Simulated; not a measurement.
# Hg4S4Cu4Cl4, r2SCAN +U: a self-consistent calculation at fixed positions

Program: an electronic-structure code (development build), plane waves with its own PAW datasets. The cell is a known structure type with other elements put in, at an estimated volume. It was generated, and needn't be a real material.

## Input

Lengths are in Å, energies in eV and positions fractional. Keys for the starting density, mixing and convergence are left out.

```yaml
crystal:
  lattice:
    - [6.759832, 0.0, 0.0]
    - [0.0, 12.417069, 0.0]
    - [0.0, 0.0, 4.139575]
  atoms:
    - { symbol: Hg, position: [0.10824, 0.2606, 0.0] }
    - { symbol: Hg, position: [0.89176, 0.7394, 0.0] }
    - { symbol: Hg, position: [0.60824, 0.2394, 0.0] }
    - { symbol: Hg, position: [0.39176, 0.7606, 0.0] }
    - { symbol: S, position: [0.3394, 0.1118, 0.0] }
    - { symbol: S, position: [0.6606, 0.8882, 0.0] }
    - { symbol: S, position: [0.8394, 0.3882, 0.0] }
    - { symbol: S, position: [0.1606, 0.6118, 0.0] }
    - { symbol: Cu, position: [0.2445, 0.0461, 0.5] }
    - { symbol: Cu, position: [0.7555, 0.9539, 0.5] }
    - { symbol: Cu, position: [0.7445, 0.4539, 0.5] }
    - { symbol: Cu, position: [0.2555, 0.5461, 0.5] }
    - { symbol: Cl, position: [0.3545, 0.3767, 0.5] }
    - { symbol: Cl, position: [0.6455, 0.6233, 0.5] }
    - { symbol: Cl, position: [0.8545, 0.1233, 0.5] }
    - { symbol: Cl, position: [0.1455, 0.8767, 0.5] }
kpoints:
  mp_grid: { grid: [3, 2, 4], shift: [0.0, 0.0, 0.5] }
magnetization:
  spin_polarized: false
scf:
  occupations: { method: fermi_dirac, width: 0.0568 }
  lower_state_search: "off"
hamiltonian:
  pseudopotentials: { kind: paw }
  xc: r2scan
  hubbard:
    projectors: all-electron-ortho-atomic
    sites: [{ species: Cu, l: d, u_eff: 5.35 }]
basis:
  ecutwfc: 500
```

## Result

- Free energy: -89799.8148 eV per cell, -5612.4884 eV per atom (its zero depends on the PAW datasets)
- Energy extrapolated to zero smearing: -89799.8148 eV per cell
- Valence electrons: 208
- k-points at the start of the run: 8
- Spin: not polarised

Electrons near each atom are the smooth valence density's integral over a sphere (radii in Å: Hg 1.40, S 1.32, Cu 1.40, Cl 1.28). The spheres may overlap, only waves up to 11 Å⁻¹ are summed, and the values aren't ionic charges.

| Atom | Electrons |
|---|---|
| Hg 1 | 18.58 |
| Hg 2 | 18.58 |
| Hg 3 | 18.58 |
| Hg 4 | 18.58 |
| S 5 | 5.43 |
| S 6 | 5.43 |
| S 7 | 5.43 |
| S 8 | 5.43 |
| Cu 9 | 18.60 |
| Cu 10 | 18.60 |
| Cu 11 | 18.60 |
| Cu 12 | 18.60 |
| Cl 13 | 6.27 |
| Cl 14 | 6.27 |
| Cl 15 | 6.27 |
| Cl 16 | 6.27 |

Eigenvalues of the Hubbard occupation matrices (for one spin):

- Cu 9 3d: 0.98 0.99 0.99 0.99 1.00
- Cu 10 3d: 0.98 0.99 0.99 0.99 1.00
- Cu 11 3d: 0.98 0.99 0.99 0.99 1.00
- Cu 12 3d: 0.98 0.99 0.99 0.99 1.00

Long-wave Fourier components of the smooth valence density, as its integral over the cell times exp(-iG·r), in electrons:

| h k l | d, Å | Re | Im |
|---|---|---|---|
| 0 2 0 | 6.208 | -6.80 | 0.00 |
| 1 1 0 | 5.937 | 1.13 | 0.00 |
| 1 -1 0 | 5.937 | 1.13 | 0.00 |
| 1 2 0 | 4.573 | -28.7 | 0.00 |
| 1 -2 0 | 4.573 | 28.7 | 0.00 |
| 0 0 1 | 4.140 | -8.33 | 0.00 |
| 1 3 0 | 3.530 | 6.48 | 0.00 |
| 1 -3 0 | 3.530 | 6.48 | 0.00 |
| 0 2 1 | 3.444 | -105 | 0.00 |
| 0 2 -1 | 3.444 | -105 | 0.00 |
| 1 1 1 | 3.396 | -17.0 | 0.00 |
| 1 1 -1 | 3.396 | -17.0 | 0.00 |
| 1 -1 1 | 3.396 | -17.0 | 0.00 |
| 1 -1 -1 | 3.396 | -17.0 | 0.00 |

This state isn't known to be the ground state.
